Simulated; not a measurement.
# GaF2, PBE: a self-consistent calculation at fixed positions

Program: an electronic-structure code (development build), plane waves with its own PAW datasets. The system is an isolated atom, molecule or cluster in a periodic box.

## Input

Lengths are in Å, energies in eV and positions fractional. Keys for the starting density, mixing and convergence are left out.

```yaml
crystal:
  lattice:
    - [11.43545, 0.0, 0.0]
    - [0.0, 11.43545, 0.0]
    - [0.0, 0.0, 11.43545]
  atoms:
    - { symbol: Ga, position: [0.5, 0.5, 0.5] }
    - { symbol: F, position: [0.621360604, 0.5, 0.584191555] }
    - { symbol: F, position: [0.378639396, 0.5, 0.584191555] }
kpoints:
  mp_grid: { grid: [1, 1, 1], shift: [0.0, 0.0, 0.0] }
magnetization:
  spin_polarized: false
scf:
  occupations: { method: fermi_dirac }
  lower_state_search: "off"
hamiltonian:
  pseudopotentials: { kind: paw }
  xc: pbe
total_charge: -1
basis:
  ecutwfc: 420
```

## Result

- Free energy: -5402.0808 eV per cell, -1800.6936 eV per atom (its zero depends on the PAW datasets)
- Energy extrapolated to zero smearing: -5402.0806 eV per cell
- Valence electrons: 28
- k-points at the start of the run: 1
- Spin: not polarised

Electrons near each atom are the smooth valence density's integral over a sphere (radii in Å: Ga 1.40, F 0.96). The spheres may overlap, only waves up to 11 Å⁻¹ are summed, and the values aren't ionic charges.

| Atom | Electrons |
|---|---|
| Ga 1 | 13.40 |
| F 2 | 6.77 |
| F 3 | 6.77 |

Long-wave Fourier components of the smooth valence density, as its integral over the cell times exp(-iG·r), in electrons:

| h k l | d, Å | Re | Im |
|---|---|---|---|
| 0 0 1 | 11.435 | -25.1 | 7.04 |
| 0 1 0 | 11.435 | -27.1 | 0.00 |
| 1 0 0 | 11.435 | -23.1 | 0.00 |
| 0 1 1 | 8.086 | 24.4 | -6.93 |
| 0 1 -1 | 8.086 | 24.4 | 6.93 |
| 1 0 1 | 8.086 | 21.0 | -4.90 |
| 1 0 -1 | 8.086 | 21.0 | 4.90 |
| 1 1 0 | 8.086 | 22.4 | 0.00 |
| 1 -1 0 | 8.086 | 22.4 | 0.00 |
| 1 1 1 | 6.602 | -20.4 | 4.84 |
| 1 1 -1 | 6.602 | -20.4 | -4.84 |
| 1 -1 1 | 6.602 | -20.4 | 4.84 |
| 1 -1 -1 | 6.602 | -20.4 | -4.84 |
| 0 0 2 | 5.718 | 17.9 | -11.5 |

This state isn't known to be the ground state.
